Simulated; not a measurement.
# Er2Ge4Tl3Se3As, PBE: a self-consistent calculation at fixed positions

Program: an electronic-structure code (development build), plane waves with its own PAW datasets. The cell is a stack of two films. It was generated, and needn't be a real material.

## Input

Lengths are in Å, energies in eV and positions fractional. Keys for the starting density, mixing and convergence are left out.

```yaml
crystal:
  lattice:
    - [9.243046, -0.004109, 0.01413]
    - [0.455048, 7.087781, -0.011826]
    - [0.00862, -0.009969, 5.633959]
  atoms:
    - { symbol: Er, position: [0.159162, 0.027069, 0.258795] }
    - { symbol: Er, position: [0.925953, 0.495808, 0.267453] }
    - { symbol: Ge, position: [0.107123, 0.722437, 0.996256] }
    - { symbol: Ge, position: [0.408103, 0.747431, 0.208745] }
    - { symbol: Ge, position: [0.637908, 0.330592, 0.16354] }
    - { symbol: Ge, position: [0.858262, 0.121392, 0.101] }
    - { symbol: Tl, position: [0.863369, 0.944049, 0.591551] }
    - { symbol: Tl, position: [0.645022, 0.452909, 0.730714] }
    - { symbol: Tl, position: [0.048267, 0.470253, 0.727392] }
    - { symbol: Se, position: [0.355524, 0.453845, 0.493242] }
    - { symbol: Se, position: [0.177841, 0.955508, 0.718189] }
    - { symbol: Se, position: [0.553237, 0.977072, 0.709464] }
    - { symbol: As, position: [0.366445, 0.078906, 0.615034] }
kpoints:
  mp_grid: { grid: [2, 3, 3], shift: [0.0, 0.0, 0.5] }
magnetization:
  spin_polarized: false
scf:
  occupations: { method: fermi_dirac }
  lower_state_search: "off"
hamiltonian:
  pseudopotentials: { kind: paw }
  xc: pbe
basis:
  ecutwfc: 420
```

## Result

- Free energy: -96942.8112 eV per cell, -7457.1393 eV per atom (its zero depends on the PAW datasets)
- Energy extrapolated to zero smearing: -96942.2161 eV per cell
- Valence electrons: 202
- k-points at the start of the run: 10
- Spin: not polarised

Electrons near each atom are the smooth valence density's integral over a sphere (radii in Å: Er 1.40, Ge 1.40, Tl 1.40, Se 1.40, As 1.40). The spheres may overlap, only waves up to 11 Å⁻¹ are summed, and the values aren't ionic charges.

| Atom | Electrons |
|---|---|
| Er 1 | 20.16 |
| Er 2 | 20.02 |
| Ge 3 | 13.15 |
| Ge 4 | 12.49 |
| Ge 5 | 12.79 |
| Ge 6 | 12.82 |
| Tl 7 | 11.24 |
| Tl 8 | 11.25 |
| Tl 9 | 11.45 |
| Se 10 | 14.84 |
| Se 11 | 15.52 |
| Se 12 | 15.60 |
| As 13 | 15.14 |

Long-wave Fourier components of the smooth valence density, as its integral over the cell times exp(-iG·r), in electrons:

| h k l | d, Å | Re | Im |
|---|---|---|---|
| 1 0 0 | 9.224 | 14.1 | -19.5 |
| 0 1 0 | 7.088 | 15.7 | -4.65 |
| 1 1 0 | 5.801 | 18.3 | -16.0 |
| 0 0 1 | 5.634 | -13.3 | -5.14 |
| 1 -1 0 | 5.455 | -23.4 | -30.5 |
| 1 0 1 | 4.815 | 21.5 | -3.68 |
| 1 0 -1 | 4.801 | 12.7 | 34.2 |
| 2 0 0 | 4.612 | 8.20 | -1.62 |
| 0 1 -1 | 4.418 | 1.54 | -11.6 |
| 0 1 1 | 4.403 | -8.38 | 27.0 |
| 1 1 -1 | 4.043 | 46.1 | 22.3 |
| 1 1 1 | 4.040 | 5.32 | -27.3 |
| 2 1 0 | 3.983 | -17.5 | -0.97 |
| 1 -1 1 | 3.928 | -19.7 | 1.00 |

This state isn't known to be the ground state.
